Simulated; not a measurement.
# BrI2NLi6, r2SCAN: a self-consistent calculation at fixed positions

Program: an electronic-structure code (development build), plane waves with its own PAW datasets. The cell is strained, with displaced atoms. It was generated, and needn't be a real material.

## Input

Lengths are in Å, energies in eV and positions fractional. Keys for the starting density, mixing and convergence are left out.

```yaml
crystal:
  lattice:
    - [-0.020796, 4.648798, 4.740813]
    - [4.725101, -0.032422, 4.752439]
    - [4.725752, 4.661076, -0.033074]
  atoms:
    - { symbol: Br, position: [0.012691, 0.998697, 0.986937] }
    - { symbol: I, position: [0.761872, 0.741165, 0.756465] }
    - { symbol: I, position: [0.26591, 0.241372, 0.248648] }
    - { symbol: "N", position: [0.493419, 0.501599, 0.509603] }
    - { symbol: Li, position: [0.701058, 0.28768, 0.670919] }
    - { symbol: Li, position: [0.668811, 0.307567, 0.340345] }
    - { symbol: Li, position: [0.303225, 0.675916, 0.320444] }
    - { symbol: Li, position: [0.300604, 0.690484, 0.696701] }
    - { symbol: Li, position: [0.665516, 0.691142, 0.319917] }
    - { symbol: Li, position: [0.315368, 0.322472, 0.680252] }
kpoints:
  mp_grid: { grid: [4, 4, 4], shift: [0.5, 0.5, 0.5] }
magnetization:
  spin_polarized: false
scf:
  occupations: { method: fermi_dirac, width: 0.0627 }
  lower_state_search: "off"
hamiltonian:
  pseudopotentials: { kind: paw }
  xc: r2scan
basis:
  ecutwfc: 500
```

## Result

- Free energy: -19474.0445 eV per cell, -1947.4044 eV per atom (its zero depends on the PAW datasets)
- Energy extrapolated to zero smearing: -19474.0445 eV per cell
- Valence electrons: 64
- k-points at the start of the run: 32
- Spin: not polarised

Electrons near each atom are the smooth valence density's integral over a sphere (radii in Å: Br 1.40, I 1.40, N 1.02, Li 1.40). The spheres may overlap, only waves up to 11 Å⁻¹ are summed, and the values aren't ionic charges.

| Atom | Electrons |
|---|---|
| Br 1 | 6.10 |
| I 2 | 15.10 |
| I 3 | 15.10 |
| N 4 | 5.13 |
| Li 5 | 3.32 |
| Li 6 | 3.40 |
| Li 7 | 3.23 |
| Li 8 | 3.20 |
| Li 9 | 3.35 |
| Li 10 | 3.47 |

Long-wave Fourier components of the smooth valence density, as its integral over the cell times exp(-iG·r), in electrons:

| h k l | d, Å | Re | Im |
|---|---|---|---|
| 0 0 1 | 5.471 | -5.03 | 0.95 |
| 0 1 0 | 5.471 | -4.77 | -0.02 |
| 1 0 0 | 5.452 | -5.44 | -0.93 |
| 1 1 1 | 5.420 | -5.75 | -0.04 |
| 1 1 0 | 4.763 | -11.2 | 1.55 |
| 0 1 1 | 4.736 | -11.4 | -0.16 |
| 1 0 1 | 4.671 | -11.2 | 2.85 |
| 1 0 -1 | 3.366 | 28.9 | -2.56 |
| 0 1 -1 | 3.351 | 28.5 | 1.87 |
| 1 2 1 | 3.351 | 28.4 | 1.06 |
| 1 -1 0 | 3.333 | 27.7 | -2.72 |
| 2 1 1 | 3.319 | 28.2 | -3.35 |
| 1 1 2 | 3.318 | 28.6 | -1.43 |
| 1 1 -1 | 2.876 | -1.64 | -1.18 |

This state isn't known to be the ground state.
